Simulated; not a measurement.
# Pt4Na2, r2SCAN: a self-consistent calculation at fixed positions

Program: an electronic-structure code (development build), plane waves with its own PAW datasets. The cell is a known structure type with other elements put in, at an estimated volume, with no exact symmetry. It was generated, and needn't be a real material.

## Input

Lengths are in Å, energies in eV and positions fractional. Keys for the starting density, mixing and convergence are left out.

```yaml
crystal:
  lattice:
    - [0.06709204, 3.49067336, 3.70097186]
    - [3.83203913, 0.01517423, 3.75288966]
    - [3.92033714, 3.63089019, -0.07312479]
  atoms:
    - { symbol: Pt, position: [0.429335, 0.535419, 0.518419] }
    - { symbol: Pt, position: [0.002658, 0.492642, 0.492075] }
    - { symbol: Pt, position: [0.499063, 0.550976, 0.936417] }
    - { symbol: Pt, position: [0.511535, 0.024757, 0.51741] }
    - { symbol: Na, position: [0.08111, 0.139743, 0.115657] }
    - { symbol: Na, position: [0.8682, 0.89966, 0.842563] }
kpoints:
  mp_grid: { grid: [4, 4, 4], shift: [0.5, 0.0, 0.5] }
magnetization:
  spin_polarized: false
scf:
  occupations: { method: fermi_dirac, width: 0.0149 }
  lower_state_search: "off"
hamiltonian:
  pseudopotentials: { kind: paw }
  xc: r2scan
basis:
  ecutwfc: 500
```

## Result

- Free energy: -53125.2781 eV per cell, -8854.2130 eV per atom (its zero depends on the PAW datasets)
- Energy extrapolated to zero smearing: -53125.2768 eV per cell
- Valence electrons: 90
- k-points at the start of the run: 32
- Spin: not polarised

Electrons near each atom are the smooth valence density's integral over a sphere (radii in Å: Pt 1.40, Na 1.40). The spheres may overlap, only waves up to 11 Å⁻¹ are summed, and the values aren't ionic charges.

| Atom | Electrons |
|---|---|
| Pt 1 | 17.29 |
| Pt 2 | 17.31 |
| Pt 3 | 17.25 |
| Pt 4 | 17.31 |
| Na 5 | 8.43 |
| Na 6 | 8.48 |

Long-wave Fourier components of the smooth valence density, as its integral over the cell times exp(-iG·r), in electrons:

| h k l | d, Å | Re | Im |
|---|---|---|---|
| 0 0 1 | 4.407 | -19.3 | 9.24 |
| 1 1 1 | 4.289 | 17.3 | -5.43 |
| 0 1 0 | 4.269 | -15.9 | 3.28 |
| 1 0 0 | 4.184 | -14.5 | -3.33 |
| 0 1 1 | 3.840 | -0.91 | -0.70 |
| 1 1 0 | 3.762 | 1.52 | 1.47 |
| 1 0 1 | 3.549 | 0.75 | -3.39 |
| 1 0 -1 | 2.693 | 11.6 | 10.3 |
| 1 2 1 | 2.681 | -13.3 | -5.21 |
| 1 1 2 | 2.663 | -12.0 | 3.66 |
| 0 1 -1 | 2.627 | 14.2 | 2.57 |
| 1 -1 0 | 2.554 | 9.25 | 11.8 |
| 2 1 1 | 2.539 | -11.9 | 4.22 |
| 0 1 2 | 2.333 | -24.2 | -5.68 |

This state isn't known to be the ground state.
